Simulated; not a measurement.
# AuCu3, PBE: a self-consistent calculation at fixed positions

Program: an electronic-structure code (development build), plane waves with its own PAW datasets. The cell is strained, with displaced atoms. It was generated, and needn't be a real material.

## Input

Lengths are in Å, energies in eV and positions fractional. Keys for the starting density, mixing and convergence are left out.

```yaml
crystal:
  lattice:
    - [3.677825, 0.016126, -0.005119]
    - [0.016126, 3.614844, 0.030748]
    - [-0.005119, 0.030748, 3.678845]
  atoms:
    - { symbol: Au, position: [0.953958, 0.991793, 0.991487] }
    - { symbol: Cu, position: [0.994621, 0.466335, 0.496011] }
    - { symbol: Cu, position: [0.543731, 0.026564, 0.478897] }
    - { symbol: Cu, position: [0.523857, 0.460978, 0.976037] }
kpoints:
  mp_grid: { grid: [5, 5, 5], shift: [0.0, 0.5, 0.5] }
magnetization:
  spin_polarized: false
scf:
  occupations: { method: fermi_dirac }
  lower_state_search: "off"
hamiltonian:
  pseudopotentials: { kind: paw }
  xc: pbe
basis:
  ecutwfc: 420
```

## Result

- Free energy: -33023.7736 eV per cell, -8255.9434 eV per atom (its zero depends on the PAW datasets)
- Energy extrapolated to zero smearing: -33023.7562 eV per cell
- Valence electrons: 76
- k-points at the start of the run: 63
- Spin: not polarised

Electrons near each atom are the smooth valence density's integral over a sphere (radii in Å: Au 1.40, Cu 1.40). The spheres may overlap, only waves up to 11 Å⁻¹ are summed, and the values aren't ionic charges.

| Atom | Electrons |
|---|---|
| Au 1 | 18.28 |
| Cu 2 | 18.97 |
| Cu 3 | 19.06 |
| Cu 4 | 19.05 |

Long-wave Fourier components of the smooth valence density, as its integral over the cell times exp(-iG·r), in electrons:

| h k l | d, Å | Re | Im |
|---|---|---|---|
| 0 0 1 | 3.678 | -2.22 | 0.61 |
| 1 0 0 | 3.678 | -1.98 | 11.1 |
| 0 1 0 | 3.614 | -1.64 | -9.04 |
| 1 0 -1 | 2.605 | -4.21 | 0.90 |
| 0 1 1 | 2.600 | -2.80 | -0.52 |
| 1 0 1 | 2.597 | -4.14 | 0.68 |
| 1 1 0 | 2.589 | -2.37 | 7.16 |
| 1 -1 0 | 2.567 | -4.52 | 1.00 |
| 0 1 -1 | 2.557 | -3.07 | 5.17 |
| 1 1 1 | 2.127 | 41.5 | 5.43 |
| 1 -1 -1 | 2.119 | 40.8 | -9.96 |
| 1 1 -1 | 2.107 | 40.6 | -2.33 |
| 1 -1 1 | 2.091 | 42.0 | -2.18 |
| 0 0 2 | 1.839 | 36.9 | 7.10 |

This state isn't known to be the ground state.
